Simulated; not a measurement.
# YPd2Sn, HSE06: a self-consistent calculation at fixed positions

Program: an electronic-structure code (development build), plane waves with its own PAW datasets. The cell matches entry 1523933 of the Crystallography Open Database, at 0.984 times its volume per atom.

## Input

Lengths are in Å, energies in eV and positions fractional. Keys for the starting density, mixing and convergence are left out.

```yaml
crystal:
  lattice:
    - [0.0, 3.341931, 3.341931]
    - [3.341931, 0.0, 3.341931]
    - [3.341931, 3.341931, 0.0]
  atoms:
    - { symbol: "Y", position: [0.5, 0.5, 0.5] }
    - { symbol: Pd, position: [0.25, 0.25, 0.25] }
    - { symbol: Pd, position: [0.75, 0.75, 0.75] }
    - { symbol: Sn, position: [0.0, 0.0, 0.0] }
kpoints:
  mp_grid: { grid: [3, 3, 3], shift: [0, 0, 0] }
magnetization:
  spin_polarized: false
scf:
  occupations: { method: fermi_dirac }
hamiltonian:
  pseudopotentials: { kind: paw }
  xc: hse06
basis:
  ecutwfc: 420
```

## Result

The hybrid ran on the mesh above. Its free energy and density were then corrected to a 5×5×5 mesh, by adding the change that a PBE run showed between the two meshes.

- Free energy: -23834.0989 eV per cell, -5958.5247 eV per atom (its zero depends on the PAW datasets)
- Valence electrons: 61
- k-points at the start of the run: 4
- Spin: not polarised

Electrons near each atom are the smooth valence density's integral over a sphere (radii in Å: Y 1.40, Pd 1.40, Sn 1.40). The spheres may overlap, only waves up to 11 Å⁻¹ are summed, and the values aren't ionic charges.

| Atom | Electrons |
|---|---|
| Y 1 | 8.93 |
| Pd 2 | 17.42 |
| Pd 3 | 17.42 |
| Sn 4 | 12.33 |

Long-wave Fourier components of the smooth valence density, as its integral over the cell times exp(-iG·r), in electrons:

| h k l | d, Å | Re | Im |
|---|---|---|---|
| 0 1 0 | 3.859 | 3.13 | 0.00 |
| 1 0 0 | 3.859 | 3.13 | 0.00 |
| 1 1 1 | 3.859 | 3.13 | 0.00 |
| 0 0 1 | 3.859 | 3.13 | 0.00 |
| 0 1 1 | 3.342 | -10.6 | 0.00 |
| 1 0 1 | 3.342 | -10.6 | 0.00 |
| 1 1 0 | 3.342 | -10.6 | 0.00 |
| 1 2 1 | 2.363 | 28.7 | 0.00 |
| 2 1 1 | 2.363 | 28.7 | 0.00 |
| 0 1 -1 | 2.363 | 28.7 | 0.00 |
| 1 0 -1 | 2.363 | 28.7 | 0.00 |
| 1 1 2 | 2.363 | 28.7 | 0.00 |
| 1 -1 0 | 2.363 | 28.7 | 0.00 |
| 1 2 2 | 2.015 | 2.39 | 0.00 |

This state isn't known to be the ground state.
